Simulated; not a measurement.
# CoCl2Ag2, a composed functional: a self-consistent calculation at fixed positions

Program: an electronic-structure code (development build), plane waves with its own PAW datasets. The cell is a known structure type with other elements put in, at an estimated volume. It was generated, and needn't be a real material.

## Input

Lengths are in Å, energies in eV and positions fractional. Keys for the starting density, mixing and convergence are left out.

```yaml
crystal:
  lattice:
    - [0.0, 3.44131539, 0.0]
    - [5.21137325, 0.0, 0.0]
    - [2.60568663, 1.7206582, -5.66167841]
  atoms:
    - { symbol: Co, position: [0.0, 0.0, 0.0] }
    - { symbol: Cl, position: [0.3627, 0.8627, 0.2746] }
    - { symbol: Cl, position: [0.6373, 0.1373, 0.7254] }
    - { symbol: Ag, position: [0.35758, 0.35758, 0.28484] }
    - { symbol: Ag, position: [0.64242, 0.64242, 0.71516] }
kpoints:
  mp_grid: { grid: [6, 4, 3], shift: [0.5, 0.0, 0.0] }
magnetization:
  spin_polarized: false
scf:
  occupations: { method: fermi_dirac }
  lower_state_search: "off"
hamiltonian:
  pseudopotentials: { kind: paw }
  xc: { exchange: { b88: 0.31, slater: 0.69 }, correlation: lyp }
basis:
  ecutwfc: 420
```

## Result

- Free energy: -22083.7014 eV per cell, -4416.7403 eV per atom (its zero depends on the PAW datasets)
- Energy extrapolated to zero smearing: -22083.6323 eV per cell
- Valence electrons: 69
- k-points at the start of the run: 36
- Spin: not polarised

Electrons near each atom are the smooth valence density's integral over a sphere (radii in Å: Co 1.39, Cl 1.28, Ag 1.40). The spheres may overlap, only waves up to 11 Å⁻¹ are summed, and the values aren't ionic charges.

| Atom | Electrons |
|---|---|
| Co 1 | 16.55 |
| Cl 2 | 6.24 |
| Cl 3 | 6.24 |
| Ag 4 | 17.86 |
| Ag 5 | 17.86 |

Long-wave Fourier components of the smooth valence density, as its integral over the cell times exp(-iG·r), in electrons:

| h k l | d, Å | Re | Im |
|---|---|---|---|
| 0 0 1 | 5.662 | 6.48 | 0.00 |
| 0 1 1 | 4.734 | 1.76 | 0.00 |
| 0 1 0 | 4.734 | 1.76 | 0.00 |
| 1 0 0 | 3.293 | -8.61 | 0.00 |
| 1 0 1 | 3.293 | -8.61 | 0.00 |
| 0 1 2 | 3.057 | 29.7 | 0.00 |
| 0 1 -1 | 3.057 | 29.7 | 0.00 |
| 1 -1 0 | 2.872 | 30.3 | 0.00 |
| 1 1 1 | 2.872 | 30.3 | 0.00 |
| 0 0 2 | 2.831 | -15.6 | 0.00 |
| 0 2 1 | 2.606 | 39.6 | 0.00 |
| 1 1 0 | 2.561 | 7.54 | 0.00 |
| 1 1 2 | 2.561 | 7.54 | 0.00 |
| 1 -1 1 | 2.561 | 7.54 | 0.00 |

This state isn't known to be the ground state.
